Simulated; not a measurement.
# Ba2CoMoO6, r2SCAN: a self-consistent calculation at fixed positions

Program: an electronic-structure code (development build), plane waves with its own PAW datasets. The cell is a known structure type with other elements put in, then strained and with its atoms displaced. It was generated, and needn't be a real material.

## Input

Lengths are in Å, energies in eV and positions fractional. Keys for the starting density, mixing and convergence are left out.

```yaml
crystal:
  lattice:
    - [0.008684, 4.024431, 4.013832]
    - [4.031599, 0.004709, 4.017807]
    - [4.030663, 4.02747, 0.005645]
  atoms:
    - { symbol: Ba, position: [0.253731, 0.249113, 0.249195] }
    - { symbol: Ba, position: [0.742002, 0.754969, 0.749324] }
    - { symbol: Co, position: [0.503988, 0.5031, 0.498252] }
    - { symbol: Mo, position: [0.993649, 0.007752, 0.994439] }
    - { symbol: O, position: [0.747889, 0.2484, 0.236418] }
    - { symbol: O, position: [0.246981, 0.75245, 0.240387] }
    - { symbol: O, position: [0.242348, 0.756979, 0.755469] }
    - { symbol: O, position: [0.767947, 0.246217, 0.749121] }
    - { symbol: O, position: [0.249406, 0.235709, 0.761324] }
    - { symbol: O, position: [0.759839, 0.760245, 0.241216] }
kpoints:
  mp_grid: { grid: [4, 4, 4], shift: [0.5, 0.5, 0.5] }
magnetization:
  spin_polarized: false
scf:
  occupations: { method: fermi_dirac }
  lower_state_search: "off"
hamiltonian:
  pseudopotentials: { kind: paw }
  xc: r2scan
basis:
  ecutwfc: 500
```

## Result

- Free energy: -25447.7951 eV per cell, -2544.7795 eV per atom (its zero depends on the PAW datasets)
- Energy extrapolated to zero smearing: -25447.7286 eV per cell
- Valence electrons: 87
- k-points at the start of the run: 32
- Spin: not polarised

Electrons near each atom are the smooth valence density's integral over a sphere (radii in Å: Ba 1.40, Co 1.39, Mo 1.40, O 0.95). The spheres may overlap, only waves up to 11 Å⁻¹ are summed, and the values aren't ionic charges.

| Atom | Electrons |
|---|---|
| Ba 1 | 7.38 |
| Ba 2 | 7.38 |
| Co 3 | 16.65 |
| Mo 4 | 13.48 |
| O 5 | 5.74 |
| O 6 | 5.71 |
| O 7 | 5.73 |
| O 8 | 5.76 |
| O 9 | 5.73 |
| O 10 | 5.74 |

Long-wave Fourier components of the smooth valence density, as the integral over the cell of the density times exp(-iG·r), in electrons:

| h k l | d, Å | Re | Im |
|---|---|---|---|
| 1 1 1 | 4.651 | -2.02 | 0.74 |
| 0 1 0 | 4.643 | -2.75 | -0.17 |
| 0 0 1 | 4.642 | -2.67 | 0.20 |
| 1 0 0 | 4.637 | -3.50 | 0.68 |
| 0 1 1 | 4.027 | 23.4 | 0.18 |
| 1 0 1 | 4.024 | 23.3 | 0.67 |
| 1 1 0 | 4.013 | 23.4 | -0.84 |
| 1 1 2 | 2.849 | 16.8 | -0.82 |
| 1 2 1 | 2.846 | 16.7 | -1.00 |
| 1 -1 0 | 2.844 | 16.6 | 0.39 |
| 2 1 1 | 2.842 | 16.7 | 1.44 |
| 0 1 -1 | 2.841 | 16.7 | -1.37 |
| 1 0 -1 | 2.839 | 16.6 | -0.91 |
| 1 2 2 | 2.430 | -5.36 | 0.49 |

This state isn't known to be the ground state. Spin polarisation was switched off, and a magnetic state may lie much lower.
